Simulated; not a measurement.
# F4Cu4O4H4, PBE: a self-consistent calculation at fixed positions

Program: an electronic-structure code (development build), plane waves with its own PAW datasets. The cell is strained, with displaced atoms. It was generated, and needn't be a real material.

## Input

Lengths are in Å, energies in eV and positions fractional. Keys for the starting density, mixing and convergence are left out.

```yaml
crystal:
  lattice:
    - [5.334296, 0.035882, 0.036878]
    - [0.043159, 6.565872, 0.033486]
    - [-1.954295, 0.011183, 4.650707]
  atoms:
    - { symbol: F, position: [0.368169, 0.384111, 0.745329] }
    - { symbol: F, position: [0.131178, 0.88947, 0.269302] }
    - { symbol: F, position: [0.632417, 0.619021, 0.271718] }
    - { symbol: F, position: [0.867592, 0.114136, 0.749915] }
    - { symbol: Cu, position: [0.258859, 0.125398, 0.998932] }
    - { symbol: Cu, position: [0.246705, 0.62508, 0.011686] }
    - { symbol: Cu, position: [0.734709, 0.888383, 0.003024] }
    - { symbol: Cu, position: [0.756221, 0.383309, 0.005768] }
    - { symbol: O, position: [0.15827, 0.362543, 0.178914] }
    - { symbol: O, position: [0.337688, 0.861354, 0.829944] }
    - { symbol: O, position: [0.847011, 0.63511, 0.832532] }
    - { symbol: O, position: [0.65887, 0.136746, 0.17348] }
    - { symbol: H, position: [0.209604, 0.363652, 0.384741] }
    - { symbol: H, position: [0.282145, 0.869097, 0.614161] }
    - { symbol: H, position: [0.774149, 0.637384, 0.608343] }
    - { symbol: H, position: [0.710528, 0.131452, 0.386874] }
kpoints:
  mp_grid: { grid: [4, 3, 4], shift: [0.0, 0.5, 0.0] }
magnetization:
  spin_polarized: false
scf:
  occupations: { method: fermi_dirac }
  lower_state_search: "off"
hamiltonian:
  pseudopotentials: { kind: paw }
  xc: pbe
basis:
  ecutwfc: 420
```

## Result

- Free energy: -32063.6235 eV per cell, -2003.9765 eV per atom (its zero depends on the PAW datasets)
- Energy extrapolated to zero smearing: -32063.4755 eV per cell
- Valence electrons: 132
- k-points at the start of the run: 26
- Spin: not polarised

Electrons near each atom are the smooth valence density's integral over a sphere (radii in Å: F 0.96, Cu 1.40, O 0.95, H 0.66). The spheres may overlap, only waves up to 11 Å⁻¹ are summed, and the values aren't ionic charges.

| Atom | Electrons |
|---|---|
| F 1 | 6.68 |
| F 2 | 6.68 |
| F 3 | 6.68 |
| F 4 | 6.69 |
| Cu 5 | 18.76 |
| Cu 6 | 18.78 |
| Cu 7 | 18.75 |
| Cu 8 | 18.76 |
| O 9 | 5.84 |
| O 10 | 5.81 |
| O 11 | 5.77 |
| O 12 | 5.83 |
| H 13 | 1.05 |
| H 14 | 0.94 |
| H 15 | 0.88 |
| H 16 | 0.96 |

Long-wave Fourier components of the smooth valence density, as its integral over the cell times exp(-iG·r), in electrons:

| h k l | d, Å | Re | Im |
|---|---|---|---|
| 0 1 0 | 6.565 | 0.60 | -0.47 |
| 1 0 0 | 4.932 | -1.26 | -0.19 |
| 0 0 1 | 4.664 | 72.6 | -2.17 |
| 1 0 -1 | 4.305 | -1.15 | 0.11 |
| 1 1 0 | 3.974 | 2.69 | -0.20 |
| 1 -1 0 | 3.913 | 2.03 | 0.86 |
| 0 1 1 | 3.821 | 2.51 | -0.13 |
| 0 1 -1 | 3.784 | -1.47 | -1.94 |
| 1 1 -1 | 3.608 | -3.37 | 0.94 |
| 1 -1 -1 | 3.592 | -5.40 | 0.41 |
| 0 2 0 | 3.283 | 3.81 | -0.36 |
| 1 0 1 | 2.884 | -1.13 | 0.12 |
| 1 2 0 | 2.753 | -24.0 | 3.46 |
| 1 -2 0 | 2.712 | 24.6 | 3.95 |

This state isn't known to be the ground state.
